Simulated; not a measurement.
# Cr4As4, r2SCAN: a self-consistent calculation at fixed positions

Program: an electronic-structure code (development build), plane waves with its own PAW datasets. The cell is disordered. It was generated, and needn't be a real material.

## Input

Lengths are in Å, energies in eV and positions fractional. Keys for the starting density, mixing and convergence are left out.

```yaml
crystal:
  lattice:
    - [4.876114, -0.216791, 0.604454]
    - [0.684354, 5.047942, 0.201181]
    - [1.679321, 0.119428, 5.395933]
  atoms:
    - { symbol: Cr, position: [0.144607, 0.535172, 0.657736] }
    - { symbol: Cr, position: [0.161841, 0.02095, 0.770973] }
    - { symbol: Cr, position: [0.180401, 0.771117, 0.202944] }
    - { symbol: Cr, position: [0.930756, 0.220694, 0.431772] }
    - { symbol: As, position: [0.348829, 0.332486, 0.9886] }
    - { symbol: As, position: [0.655598, 0.613797, 0.291329] }
    - { symbol: As, position: [0.614281, 0.710572, 0.733034] }
    - { symbol: As, position: [0.545018, 0.087978, 0.279805] }
kpoints:
  mp_grid: { grid: [4, 4, 4], shift: [0.0, 0.0, 0.5] }
magnetization:
  spin_polarized: false
scf:
  occupations: { method: fermi_dirac }
  lower_state_search: "off"
hamiltonian:
  pseudopotentials: { kind: paw }
  xc: r2scan
basis:
  ecutwfc: 500
```

## Result

- Free energy: -32981.7414 eV per cell, -4122.7177 eV per atom (its zero depends on the PAW datasets)
- Energy extrapolated to zero smearing: -32981.5543 eV per cell
- Valence electrons: 116
- k-points at the start of the run: 32
- Spin: not polarised

Electrons near each atom are the smooth valence density's integral over a sphere (radii in Å: Cr 1.40, As 1.40). The spheres may overlap, only waves up to 11 Å⁻¹ are summed, and the values aren't ionic charges.

| Atom | Electrons |
|---|---|
| Cr 1 | 13.41 |
| Cr 2 | 13.31 |
| Cr 3 | 13.38 |
| Cr 4 | 13.31 |
| As 5 | 14.40 |
| As 6 | 14.35 |
| As 7 | 14.28 |
| As 8 | 14.29 |

Long-wave Fourier components of the smooth valence density, as the integral over the cell of the density times exp(-iG·r), in electrons:

| h k l | d, Å | Re | Im |
|---|---|---|---|
| 0 0 1 | 5.142 | -6.67 | -5.84 |
| 0 1 0 | 5.064 | -4.28 | 4.09 |
| 1 0 0 | 4.476 | -6.52 | -12.8 |
| 1 0 1 | 4.364 | 1.83 | -6.29 |
| 0 1 1 | 3.733 | -2.93 | -5.44 |
| 1 1 1 | 3.509 | 5.59 | 6.32 |
| 0 1 -1 | 3.495 | 4.36 | 3.87 |
| 1 1 0 | 3.457 | -2.75 | -7.96 |
| 1 -1 0 | 3.259 | 7.03 | 2.23 |
| 1 -1 1 | 3.134 | 3.47 | 2.99 |
| 1 0 -1 | 2.852 | -22.7 | -23.0 |
| 1 0 2 | 2.766 | -4.13 | -9.12 |
| 0 0 2 | 2.571 | -29.0 | 3.29 |
| 1 1 2 | 2.545 | 15.9 | 16.1 |

This state isn't known to be the ground state. Spin polarisation was switched off, and a magnetic state may lie much lower.
